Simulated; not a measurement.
# Eu2As2Mn2F2, r2SCAN: a self-consistent calculation at fixed positions

Program: an electronic-structure code (development build), plane waves with its own PAW datasets. The cell is a slab in vacuum. It was generated, and needn't be a real material.

## Input

Lengths are in Å, energies in eV and positions fractional. Keys for the starting density, mixing and convergence are left out.

```yaml
crystal:
  lattice:
    - [4.284318, 0.0, 0.0]
    - [-0.528422, -9.030473, 0.0]
    - [0.0, 0.0, 19.4582895]
  atoms:
    - { symbol: Eu, position: [0.532773, 0.33184, 0.55212149], spin: 7.0 }
    - { symbol: Eu, position: [0.994487, 0.640715, 0.4448094], spin: 7.0 }
    - { symbol: As, position: [0.012271, 0.197799, 0.43683182], spin: 0.0 }
    - { symbol: As, position: [0.535065, 0.822461, 0.56047542], spin: 0.0 }
    - { symbol: Mn, position: [0.014238, 0.98763, 0.56316818], spin: -4.5 }
    - { symbol: Mn, position: [0.459756, 0.994673, 0.45618208], spin: 4.5 }
    - { symbol: F, position: [0.510502, 0.500795, 0.43733892], spin: 0.0 }
    - { symbol: F, position: [0.030227, 0.496711, 0.55608113], spin: 0.0 }
kpoints:
  mp_grid: { grid: [4, 2, 1], shift: [0.0, 0.0, 0.0] }
magnetization:
  spin_polarized: true
scf:
  occupations: { method: fermi_dirac, width: 0.0257 }
hamiltonian:
  pseudopotentials: { kind: paw }
  xc: r2scan
efield:
  axis: 3
  dipole_correction: true
  amplitude: 0.143
basis:
  ecutwfc: 500
```

## Result

- Free energy: -36722.0582 eV per cell, -4590.2573 eV per atom (its zero depends on the PAW datasets)
- Energy extrapolated to zero smearing: -36722.0561 eV per cell
- Valence electrons: 108
- k-points at the start of the run: 6
- Spin: collinear
- Total spin moment of the cell: about 14.0 μB

Electrons near each atom are the smooth valence density's integral over a sphere (radii in Å: Eu 1.40, As 1.40, Mn 1.40, F 0.96). The spheres may overlap, only waves up to 11 Å⁻¹ are summed, and the values aren't ionic charges. The spin moments are the program's own, from other spheres that don't overlap.

| Atom | Electrons | Spin moment, μB |
|---|---|---|
| Eu 1 | 14.71 | 6.75 |
| Eu 2 | 14.74 | 6.71 |
| As 3 | 13.85 | -0.10 |
| As 4 | 14.05 | 0.00 |
| Mn 5 | 13.86 | -4.17 |
| Mn 6 | 13.84 | 4.22 |
| F 7 | 6.71 | -0.02 |
| F 8 | 6.70 | -0.02 |

Long-wave Fourier components of the smooth valence density, as its integral over the cell times exp(-iG·r), in electrons:

| h k l | d, Å | Re | Im |
|---|---|---|---|
| 0 0 1 | 19.458 | -99.9 | 0.85 |
| 0 0 2 | 9.729 | 77.8 | -1.43 |
| 0 1 0 | 9.030 | 8.13 | -0.77 |
| 0 1 1 | 8.191 | -9.73 | 3.95 |
| 0 1 -1 | 8.191 | -5.32 | -2.53 |
| 0 1 2 | 6.619 | 9.55 | -6.03 |
| 0 1 -2 | 6.619 | 2.27 | 4.94 |
| 0 0 3 | 6.486 | -46.7 | 1.55 |
| 0 1 3 | 5.268 | -7.65 | 6.37 |
| 0 1 -3 | 5.268 | 0.07 | -5.68 |
| 0 0 4 | 4.865 | 13.1 | -1.12 |
| 0 2 0 | 4.515 | 10.9 | 3.56 |
| 0 2 1 | 4.398 | -25.0 | -2.59 |
| 0 2 -1 | 4.398 | 4.33 | -4.21 |

A later search on this cell and these settings reached a state 2.0 meV per atom lower, so the state above isn't the ground state.
